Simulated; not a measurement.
# O6B2In2, a composed functional: a self-consistent calculation at fixed positions

Program: an electronic-structure code (development build), plane waves with its own PAW datasets. The cell is a known structure type with other elements put in, at an estimated volume. It was generated, and needn't be a real material.

## Input

Lengths are in Å, energies in eV and positions fractional. Keys for the starting density, mixing and convergence are left out.

```yaml
crystal:
  lattice:
    - [1.571547, 2.721995, 0.0]
    - [-1.571547, 2.721995, 0.0]
    - [0.0, 0.0, 11.431933]
  atoms:
    - { symbol: O, position: [0.3333, 0.3334, 0.0861] }
    - { symbol: O, position: [0.6666, 0.6667, 0.5861] }
    - { symbol: O, position: [0.3333, 0.3334, 0.4139] }
    - { symbol: O, position: [0.6667, 0.6667, 0.9139] }
    - { symbol: O, position: [0.0, 0.0, 0.25] }
    - { symbol: O, position: [0.0, 0.0, 0.75] }
    - { symbol: B, position: [0.3333, 0.3334, 0.25] }
    - { symbol: B, position: [0.6666, 0.6667, 0.75] }
    - { symbol: In, position: [0.0, 0.0, 0.0] }
    - { symbol: In, position: [0.0, 0.0, 0.5] }
kpoints:
  mp_grid: { grid: [4, 4, 1], shift: [0, 0, 0] }
magnetization:
  spin_polarized: false
scf:
  occupations: { method: fermi_dirac }
hamiltonian:
  pseudopotentials: { kind: paw }
  xc: { exchange: pbe, correlation: pbe, exx: { coeff: 0.161 } }
basis:
  ecutwfc: 420
```

## Result

The hybrid ran on the mesh above. Its free energy and density were then corrected to a 7×7×2 mesh, by adding the change that a PBE run showed between the two meshes.

- Free energy: -14910.8602 eV per cell, -1491.0860 eV per atom (its zero depends on the PAW datasets)
- Valence electrons: 68
- k-points at the start of the run: 10
- Spin: not polarised

Electrons near each atom are the smooth valence density's integral over a sphere (radii in Å: O 0.95, B 1.15, In 1.40). The spheres may overlap, only waves up to 11 Å⁻¹ are summed, and the values aren't ionic charges.

| Atom | Electrons |
|---|---|
| O 1 | 5.82 |
| O 2 | 5.82 |
| O 3 | 5.82 |
| O 4 | 5.82 |
| O 5 | 5.64 |
| O 6 | 5.64 |
| B 7 | 2.43 |
| B 8 | 2.43 |
| In 9 | 12.15 |
| In 10 | 12.15 |

Long-wave Fourier components of the smooth valence density, as the integral over the cell of the density times exp(-iG·r), in electrons:

| h k l | d, Å | Re | Im |
|---|---|---|---|
| 0 0 2 | 5.716 | 16.7 | 0.00 |
| 0 0 4 | 2.858 | 15.0 | 0.00 |
| 0 1 0 | 2.722 | 13.0 | 0.00 |
| 1 0 0 | 2.722 | 13.0 | 0.00 |
| 1 1 0 | 2.722 | 13.0 | 0.00 |
| 0 1 1 | 2.648 | -8.83 | 0.00 |
| 0 1 -1 | 2.648 | 8.83 | 0.00 |
| 1 0 1 | 2.648 | -8.83 | 0.00 |
| 1 0 -1 | 2.648 | 8.84 | 0.00 |
| 1 1 1 | 2.648 | 8.83 | 0.00 |
| 1 1 -1 | 2.648 | -8.84 | 0.00 |
| 0 1 2 | 2.458 | 1.87 | 0.00 |
| 0 1 -2 | 2.458 | 1.87 | 0.00 |
| 1 0 2 | 2.458 | 1.87 | 0.00 |

This state isn't known to be the ground state.
